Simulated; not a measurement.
# Er2Cl6, PBE: a self-consistent calculation at fixed positions

Program: an electronic-structure code (development build), plane waves with its own PAW datasets. The cell matches entry 6000034 of the Crystallography Open Database, at 1.008 times its volume per atom.

## Input

Lengths are in Å, energies in eV and positions fractional. Keys for the starting density, mixing and convergence are left out.

```yaml
crystal:
  lattice:
    - [3.411338, 5.88892, 0.0]
    - [3.411338, -5.88892, 0.0]
    - [2.255243, 0.0, -5.921088]
  atoms:
    - { symbol: Er, position: [0.1662, 0.8338, 0.0] }
    - { symbol: Er, position: [0.8338, 0.1662, 0.0] }
    - { symbol: Cl, position: [0.2199, 0.2199, 0.7525] }
    - { symbol: Cl, position: [0.7801, 0.7801, 0.2475] }
    - { symbol: Cl, position: [0.4187, 0.0635, 0.2463] }
    - { symbol: Cl, position: [0.9365, 0.5813, 0.7537] }
    - { symbol: Cl, position: [0.5813, 0.9365, 0.7537] }
    - { symbol: Cl, position: [0.0635, 0.4187, 0.2463] }
kpoints:
  mp_grid: { grid: [3, 3, 3], shift: [0.5, 0.5, 0.5] }
magnetization:
  spin_polarized: false
scf:
  occupations: { method: fermi_dirac }
  lower_state_search: "off"
hamiltonian:
  pseudopotentials: { kind: paw }
  xc: pbe
basis:
  ecutwfc: 420
```

## Result

- Free energy: -30665.0185 eV per cell, -3833.1273 eV per atom (its zero depends on the PAW datasets)
- Energy extrapolated to zero smearing: -30664.3891 eV per cell
- Valence electrons: 86
- k-points at the start of the run: 10
- Spin: not polarised

Electrons near each atom are the smooth valence density's integral over a sphere (radii in Å: Er 1.40, Cl 1.28). The spheres may overlap, only waves up to 11 Å⁻¹ are summed, and the values aren't ionic charges.

| Atom | Electrons |
|---|---|
| Er 1 | 19.92 |
| Er 2 | 19.92 |
| Cl 3 | 6.23 |
| Cl 4 | 6.23 |
| Cl 5 | 6.22 |
| Cl 6 | 6.22 |
| Cl 7 | 6.22 |
| Cl 8 | 6.22 |

Long-wave Fourier components of the smooth valence density, as its integral over the cell times exp(-iG·r), in electrons:

| h k l | d, Å | Re | Im |
|---|---|---|---|
| 0 0 1 | 5.921 | 39.0 | 0.00 |
| 1 -1 0 | 5.889 | -21.5 | 0.00 |
| 0 1 0 | 5.607 | 21.6 | 0.00 |
| 1 0 0 | 5.607 | 21.6 | 0.00 |
| 0 1 1 | 4.910 | 19.4 | 0.00 |
| 1 0 1 | 4.910 | 19.4 | 0.00 |
| 1 -1 1 | 4.175 | -17.0 | 0.00 |
| 1 -1 -1 | 4.175 | -17.0 | 0.00 |
| 0 1 -1 | 3.554 | 15.1 | 0.00 |
| 1 0 -1 | 3.554 | 15.1 | 0.00 |
| 1 1 1 | 3.348 | 31.4 | 0.00 |
| 1 -2 0 | 3.343 | -30.1 | 0.00 |
| 2 -1 0 | 3.343 | -30.1 | 0.00 |
| 1 1 0 | 3.188 | 7.85 | 0.00 |

This state isn't known to be the ground state.
